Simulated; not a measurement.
# In3Sm2Au4, a composed functional: a self-consistent calculation at fixed positions

Program: an electronic-structure code (development build), plane waves with its own PAW datasets. The system is an isolated atom, molecule or cluster in a periodic box.

## Input

Lengths are in Å, energies in eV and positions fractional. Keys for the starting density, mixing and convergence are left out.

```yaml
crystal:
  lattice:
    - [13.298133, 0.0, 0.0]
    - [0.0, 13.298133, 0.0]
    - [0.0, 0.0, 13.298133]
  atoms:
    - { symbol: In, position: [0.29532919, 0.381833289, 0.5] }
    - { symbol: In, position: [0.29532919, 0.618166711, 0.5] }
    - { symbol: Sm, position: [0.689355307, 0.5, 0.354091669], spin: 5 }
    - { symbol: Au, position: [0.641988634, 0.339245041, 0.5] }
    - { symbol: Au, position: [0.642044326, 0.660754959, 0.5] }
    - { symbol: In, position: [0.5, 0.5, 0.5] }
    - { symbol: Sm, position: [0.689355307, 0.5, 0.645908331], spin: 5 }
    - { symbol: Au, position: [0.363552794, 0.5, 0.354091669] }
    - { symbol: Au, position: [0.363552794, 0.5, 0.645908331] }
kpoints:
  mp_grid: { grid: [1, 1, 1], shift: [0.0, 0.0, 0.0] }
magnetization:
  spin_polarized: true
scf:
  occupations: { method: fermi_dirac }
hamiltonian:
  pseudopotentials: { kind: paw }
  xc: { exchange: r2scan, correlation: pbe }
total_charge: 1
basis:
  ecutwfc: 500
```

## Result

- Free energy: -85984.7904 eV per cell, -9553.8656 eV per atom (its zero depends on the PAW datasets)
- Energy extrapolated to zero smearing: -85984.6771 eV per cell
- Valence electrons: 146
- k-points at the start of the run: 1
- Spin: collinear
- Total spin moment of the cell: about 13.9 μB

Electrons near each atom are the smooth valence density's integral over a sphere (radii in Å: In 1.40, Sm 1.40, Au 1.40). The spheres may overlap, only waves up to 11 Å⁻¹ are summed, and the values aren't ionic charges. The spin moments are the program's own, from other spheres that don't overlap.

| Atom | Electrons | Spin moment, μB |
|---|---|---|
| In 1 | 11.40 | 0.03 |
| In 2 | 11.40 | 0.03 |
| Sm 3 | 13.78 | 5.95 |
| Au 4 | 17.83 | 0.01 |
| Au 5 | 17.82 | 0.01 |
| In 6 | 11.58 | 0.05 |
| Sm 7 | 13.78 | 5.95 |
| Au 8 | 17.90 | 0.02 |
| Au 9 | 17.90 | 0.02 |

Long-wave Fourier components of the smooth valence density, as its integral over the cell times exp(-iG·r), in electrons:

| h k l | d, Å | Re | Im |
|---|---|---|---|
| 0 0 1 | 13.298 | -116 | 0.00 |
| 0 1 0 | 13.298 | -118 | 0.00 |
| 1 0 0 | 13.298 | -78.4 | 4.67 |
| 0 1 1 | 9.403 | 89.0 | 0.00 |
| 0 1 -1 | 9.403 | 89.0 | 0.00 |
| 1 0 1 | 9.403 | 62.7 | -5.06 |
| 1 0 -1 | 9.403 | 62.7 | -5.06 |
| 1 1 0 | 9.403 | 63.8 | 2.63 |
| 1 -1 0 | 9.403 | 63.8 | 2.62 |
| 1 1 1 | 7.678 | -48.9 | -2.06 |
| 1 1 -1 | 7.678 | -48.9 | -2.06 |
| 1 -1 1 | 7.678 | -48.9 | -2.05 |
| 1 -1 -1 | 7.678 | -48.9 | -2.05 |
| 0 0 2 | 6.649 | 53.2 | 0.00 |

This state isn't known to be the ground state.
